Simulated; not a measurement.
# Mg2Ti4O8, r2SCAN: a self-consistent calculation at fixed positions

Program: an electronic-structure code (development build), plane waves with its own PAW datasets. The cell is a known structure type with other elements put in, at an estimated volume. It was generated, and needn't be a real material.

## Input

Lengths are in Å, energies in eV and positions fractional. Keys for the starting density, mixing and convergence are left out.

```yaml
crystal:
  lattice:
    - [0.0, 4.24198615, 4.24198615]
    - [4.24198615, 0.0, 4.24198615]
    - [4.24198615, 4.24198615, 0.0]
  atoms:
    - { symbol: Mg, position: [0.125, 0.125, 0.125] }
    - { symbol: Mg, position: [0.875, 0.875, 0.875] }
    - { symbol: Ti, position: [0.5, 0.5, 0.5] }
    - { symbol: Ti, position: [0.0, 0.5, 0.5] }
    - { symbol: Ti, position: [0.5, 0.5, 0.0] }
    - { symbol: Ti, position: [0.5, 0.0, 0.5] }
    - { symbol: O, position: [0.2615, 0.2615, 0.2615] }
    - { symbol: O, position: [0.2845, 0.7385, 0.7385] }
    - { symbol: O, position: [0.2615, 0.2615, 0.7155] }
    - { symbol: O, position: [0.7385, 0.2845, 0.7385] }
    - { symbol: O, position: [0.7155, 0.2615, 0.2615] }
    - { symbol: O, position: [0.7385, 0.7385, 0.7385] }
    - { symbol: O, position: [0.2615, 0.7155, 0.2615] }
    - { symbol: O, position: [0.7385, 0.7385, 0.2845] }
kpoints:
  mp_grid: { grid: [4, 4, 4], shift: [0.0, 0.0, 0.0] }
magnetization:
  spin_polarized: false
scf:
  occupations: { method: fermi_dirac }
  lower_state_search: "off"
hamiltonian:
  pseudopotentials: { kind: paw }
  xc: r2scan
basis:
  ecutwfc: 500
```

## Result

- Free energy: -18441.2151 eV per cell, -1317.2297 eV per atom (its zero depends on the PAW datasets)
- Energy extrapolated to zero smearing: -18441.0780 eV per cell
- Valence electrons: 116
- k-points at the start of the run: 8
- Spin: not polarised

Electrons near each atom are the smooth valence density's integral over a sphere (radii in Å: Mg 1.40, Ti 1.40, O 0.95). The spheres may overlap, only waves up to 11 Å⁻¹ are summed, and the values aren't ionic charges.

| Atom | Electrons |
|---|---|
| Mg 1 | 9.58 |
| Mg 2 | 9.58 |
| Ti 3 | 11.68 |
| Ti 4 | 11.68 |
| Ti 5 | 11.68 |
| Ti 6 | 11.68 |
| O 7 | 5.82 |
| O 8 | 5.82 |
| O 9 | 5.82 |
| O 10 | 5.82 |
| O 11 | 5.82 |
| O 12 | 5.82 |
| O 13 | 5.82 |
| O 14 | 5.82 |

Long-wave Fourier components of the smooth valence density, as its integral over the cell times exp(-iG·r), in electrons:

| h k l | d, Å | Re | Im |
|---|---|---|---|
| 0 0 1 | 4.898 | -12.0 | 0.00 |
| 0 1 0 | 4.898 | -12.0 | 0.00 |
| 1 0 0 | 4.898 | -12.0 | 0.00 |
| 1 1 1 | 4.898 | 12.0 | 0.00 |
| 0 1 -1 | 2.999 | 14.8 | 0.00 |
| 1 0 -1 | 2.999 | 14.8 | 0.00 |
| 1 1 2 | 2.999 | -14.8 | 0.00 |
| 1 2 1 | 2.999 | -14.8 | 0.00 |
| 1 -1 0 | 2.999 | 14.8 | 0.00 |
| 2 1 1 | 2.999 | -14.8 | 0.00 |
| 0 1 2 | 2.558 | -20.9 | 0.00 |
| 0 2 1 | 2.558 | -20.9 | 0.00 |
| 1 0 2 | 2.558 | -20.9 | 0.00 |
| 1 1 -1 | 2.558 | 20.9 | 0.00 |

This state isn't known to be the ground state.
